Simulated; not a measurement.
# ErS2TlNi4EuP2, r2SCAN: a self-consistent calculation at fixed positions

Program: an electronic-structure code (development build), plane waves with its own PAW datasets. The cell is a stack of two films. It was generated, and needn't be a real material.

## Input

Lengths are in Å, energies in eV and positions fractional. Keys for the starting density, mixing and convergence are left out.

```yaml
crystal:
  lattice:
    - [3.997548, 0.014934, -0.016206]
    - [1.032787, 7.770933, -0.057478]
    - [-0.029979, -0.051396, 7.456481]
  atoms:
    - { symbol: Er, position: [0.434363, 0.334735, 0.112538] }
    - { symbol: S, position: [0.94482, 0.178153, 0.333001] }
    - { symbol: S, position: [0.455107, 0.62733, 0.340749] }
    - { symbol: Tl, position: [0.944743, 0.829751, 0.114959] }
    - { symbol: Ni, position: [0.623469, 0.492002, 0.837257] }
    - { symbol: Ni, position: [0.471143, 0.837781, 0.906107] }
    - { symbol: Ni, position: [0.058726, 0.636852, 0.708529] }
    - { symbol: Ni, position: [0.481632, 0.803435, 0.576095] }
    - { symbol: Eu, position: [0.260536, 0.210169, 0.651579] }
    - { symbol: P, position: [0.949896, 0.923762, 0.75479] }
    - { symbol: P, position: [0.695087, 0.479929, 0.525495] }
kpoints:
  mp_grid: { grid: [5, 3, 3], shift: [0.5, 0.5, 0.5] }
magnetization:
  spin_polarized: false
scf:
  occupations: { method: fermi_dirac }
  lower_state_search: standard
hamiltonian:
  pseudopotentials: { kind: paw }
  xc: r2scan
total_charge: 1
basis:
  ecutwfc: 500
```

## Result

- Free energy: -59051.9559 eV per cell, -5368.3596 eV per atom (its zero depends on the PAW datasets)
- Energy extrapolated to zero smearing: -59051.6067 eV per cell
- Valence electrons: 145
- k-points at the start of the run: 23
- Spin: not polarised

Electrons near each atom are the smooth valence density's integral over a sphere (radii in Å: Er 1.40, S 1.32, Tl 1.40, Ni 1.38, Eu 1.40, P 1.39). The spheres may overlap, only waves up to 11 Å⁻¹ are summed, and the values aren't ionic charges.

| Atom | Electrons |
|---|---|
| Er 1 | 19.88 |
| S 2 | 5.25 |
| S 3 | 5.58 |
| Tl 4 | 11.27 |
| Ni 5 | 17.52 |
| Ni 6 | 17.65 |
| Ni 7 | 17.62 |
| Ni 8 | 17.56 |
| Eu 9 | 14.64 |
| P 10 | 4.62 |
| P 11 | 4.85 |

Long-wave Fourier components of the smooth valence density, as its integral over the cell times exp(-iG·r), in electrons:

| h k l | d, Å | Re | Im |
|---|---|---|---|
| 0 1 0 | 7.766 | -16.4 | 21.4 |
| 0 0 1 | 7.456 | 9.25 | 36.0 |
| 0 1 -1 | 5.416 | 17.7 | 5.25 |
| 0 1 1 | 5.342 | -26.8 | -10.5 |
| 1 0 0 | 3.961 | -32.8 | -11.1 |
| 0 2 0 | 3.883 | -26.9 | 22.2 |
| 1 1 0 | 3.739 | -1.71 | -6.43 |
| 0 0 2 | 3.728 | -9.14 | -22.0 |
| 1 0 -1 | 3.507 | -16.4 | 11.8 |
| 1 0 1 | 3.489 | -7.92 | 2.86 |
| 0 2 -1 | 3.464 | -3.64 | 23.2 |
| 0 2 1 | 3.425 | 19.9 | 33.1 |
| 0 1 -2 | 3.379 | 24.8 | 8.18 |
| 1 1 -1 | 3.359 | -10.9 | 27.9 |

This state isn't known to be the ground state.
